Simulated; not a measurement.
# NaBr6YCs2, a composed functional: a self-consistent calculation at fixed positions

Program: an electronic-structure code (development build), plane waves with its own PAW datasets. The cell is strained, with displaced atoms. It was generated, and needn't be a real material.

## Input

Lengths are in Å, energies in eV and positions fractional. Keys for the starting density, mixing and convergence are left out.

```yaml
crystal:
  lattice:
    - [0.037011, 5.644083, 5.639237]
    - [5.621764, 0.01788, 5.658368]
    - [5.632311, 5.673762, 0.007332]
  atoms:
    - { symbol: Na, position: [0.495639, 0.499374, 0.49883] }
    - { symbol: Br, position: [0.7511, 0.241656, 0.241196] }
    - { symbol: Br, position: [0.240418, 0.75153, 0.246788] }
    - { symbol: Br, position: [0.241836, 0.745798, 0.760069] }
    - { symbol: Br, position: [0.753279, 0.249629, 0.758541] }
    - { symbol: Br, position: [0.252387, 0.244874, 0.751011] }
    - { symbol: Br, position: [0.751115, 0.74776, 0.255808] }
    - { symbol: "Y", position: [0.99167, 0.998027, 0.99851] }
    - { symbol: Cs, position: [0.241848, 0.255403, 0.248176] }
    - { symbol: Cs, position: [0.762333, 0.741384, 0.754523] }
kpoints:
  mp_grid: { grid: [3, 3, 3], shift: [0.5, 0.0, 0.5] }
magnetization:
  spin_polarized: false
scf:
  occupations: { method: fermi_dirac, width: 0.0711 }
  lower_state_search: "off"
hamiltonian:
  pseudopotentials: { kind: paw }
  xc: { exchange: b88, correlation: pbe }
basis:
  ecutwfc: 420
```

## Result

- Free energy: -33526.6121 eV per cell, -3352.6612 eV per atom (its zero depends on the PAW datasets)
- Energy extrapolated to zero smearing: -33526.6121 eV per cell
- Valence electrons: 80
- k-points at the start of the run: 14
- Spin: not polarised

Electrons near each atom are the smooth valence density's integral over a sphere (radii in Å: Na 1.40, Br 1.40, Y 1.40, Cs 1.40). The spheres may overlap, only waves up to 11 Å⁻¹ are summed, and the values aren't ionic charges.

| Atom | Electrons |
|---|---|
| Na 1 | 8.28 |
| Br 2 | 6.14 |
| Br 3 | 6.13 |
| Br 4 | 6.14 |
| Br 5 | 6.14 |
| Br 6 | 6.12 |
| Br 7 | 6.13 |
| Y 8 | 8.82 |
| Cs 9 | 6.68 |
| Cs 10 | 6.68 |

Long-wave Fourier components of the smooth valence density, as its integral over the cell times exp(-iG·r), in electrons:

| h k l | d, Å | Re | Im |
|---|---|---|---|
| 1 1 1 | 6.530 | 1.79 | 0.33 |
| 0 0 1 | 6.519 | 1.99 | 0.01 |
| 0 1 0 | 6.502 | 0.48 | 0.09 |
| 1 0 0 | 6.473 | 2.39 | 0.21 |
| 1 0 1 | 5.650 | 14.9 | 0.88 |
| 1 1 0 | 5.645 | 14.8 | 1.57 |
| 0 1 1 | 5.608 | 14.9 | -0.35 |
| 0 1 -1 | 3.998 | 14.6 | 0.04 |
| 1 1 2 | 3.997 | 14.7 | 0.14 |
| 2 1 1 | 3.989 | 14.5 | 1.83 |
| 1 2 1 | 3.988 | 14.6 | -0.11 |
| 1 0 -1 | 3.969 | 14.6 | 0.41 |
| 1 -1 0 | 3.964 | 14.5 | -0.10 |
| 1 0 2 | 3.413 | -2.21 | 0.19 |

This state isn't known to be the ground state.
